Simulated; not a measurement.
# Ir7RhB8Y4, r2SCAN: a self-consistent calculation at fixed positions

Program: an electronic-structure code (development build), plane waves with its own PAW datasets. The cell is a crystal's, with a point defect. It was generated, and needn't be a real material.

## Input

Lengths are in Å, energies in eV and positions fractional. Keys for the starting density, mixing and convergence are left out.

```yaml
crystal:
  lattice:
    - [5.47308, 4.655323, 5.809193]
    - [0.019789, -4.681275, 2.906824]
    - [5.449998, -0.005517, -2.878423]
  atoms:
    - { symbol: Ir, position: [0.367428, 0.10016, 0.600409] }
    - { symbol: Ir, position: [0.863482, 0.628688, 0.132837] }
    - { symbol: Rh, position: [0.99693, 0.732233, 0.494785] }
    - { symbol: Ir, position: [0.520191, 0.247774, 0.989776] }
    - { symbol: Ir, position: [0.14021, 0.35786, 0.852501] }
    - { symbol: Ir, position: [0.628116, 0.876797, 0.386467] }
    - { symbol: Ir, position: [0.500375, 0.714053, 0.963889] }
    - { symbol: Ir, position: [0.025037, 0.243678, 0.486476] }
    - { symbol: B, position: [0.345613, 0.473186, 0.904427] }
    - { symbol: B, position: [0.847939, 0.988647, 0.441966] }
    - { symbol: B, position: [0.040625, 0.39985, 0.210973] }
    - { symbol: B, position: [0.51757, 0.919254, 0.736224] }
    - { symbol: B, position: [0.164613, 0.076195, 0.566153] }
    - { symbol: B, position: [0.659621, 0.504045, 0.07901] }
    - { symbol: B, position: [0.478324, 0.033534, 0.299706] }
    - { symbol: B, position: [0.96653, 0.565491, 0.77472] }
    - { symbol: "Y", position: [0.187351, 0.920909, 0.048105] }
    - { symbol: "Y", position: [0.706735, 0.433879, 0.544987] }
    - { symbol: "Y", position: [0.321738, 0.623141, 0.471228] }
    - { symbol: "Y", position: [0.789884, 0.08948, 0.943385] }
kpoints:
  mp_grid: { grid: [2, 4, 3], shift: [0.5, 0.5, 0.0] }
magnetization:
  spin_polarized: false
scf:
  occupations: { method: fermi_dirac }
  lower_state_search: "off"
hamiltonian:
  pseudopotentials: { kind: paw }
  xc: r2scan
basis:
  ecutwfc: 500
```

## Result

- Free energy: -106759.7012 eV per cell, -5337.9851 eV per atom (its zero depends on the PAW datasets)
- Energy extrapolated to zero smearing: -106759.5748 eV per cell
- Valence electrons: 204
- k-points at the start of the run: 12
- Spin: not polarised

Electrons near each atom are the smooth valence density's integral over a sphere (radii in Å: Ir 1.40, Rh 1.40, B 1.15, Y 1.40). The spheres may overlap, only waves up to 11 Å⁻¹ are summed, and the values aren't ionic charges.

| Atom | Electrons |
|---|---|
| Ir 1 | 16.82 |
| Ir 2 | 16.35 |
| Rh 3 | 16.65 |
| Ir 4 | 16.52 |
| Ir 5 | 16.58 |
| Ir 6 | 16.53 |
| Ir 7 | 16.58 |
| Ir 8 | 16.72 |
| B 9 | 3.30 |
| B 10 | 2.97 |
| B 11 | 2.95 |
| B 12 | 3.33 |
| B 13 | 3.75 |
| B 14 | 3.39 |
| B 15 | 3.46 |
| B 16 | 2.95 |
| Y 17 | 8.78 |
| Y 18 | 8.82 |
| Y 19 | 8.91 |
| Y 20 | 8.89 |

Long-wave Fourier components of the smooth valence density, as its integral over the cell times exp(-iG·r), in electrons:

| h k l | d, Å | Re | Im |
|---|---|---|---|
| 1 0 0 | 8.985 | -1.99 | 0.17 |
| 0 0 1 | 5.841 | -5.71 | 4.19 |
| 1 0 1 | 5.461 | 0.94 | 0.26 |
| 0 1 0 | 5.342 | -0.23 | 1.64 |
| 1 -1 0 | 4.676 | -2.61 | -0.41 |
| 1 1 0 | 4.511 | -33.5 | -6.53 |
| 2 0 0 | 4.493 | 27.7 | -6.56 |
| 0 1 -1 | 4.483 | -38.1 | -2.16 |
| 1 0 -1 | 4.478 | -41.8 | 9.66 |
| 1 -1 1 | 4.374 | -2.94 | -0.52 |
| 2 0 1 | 3.999 | -0.84 | -3.70 |
| 1 1 -1 | 3.727 | 9.06 | 3.31 |
| 0 1 1 | 3.559 | 8.92 | -4.85 |
| 2 -1 1 | 3.545 | -10.7 | -1.68 |

This state isn't known to be the ground state.
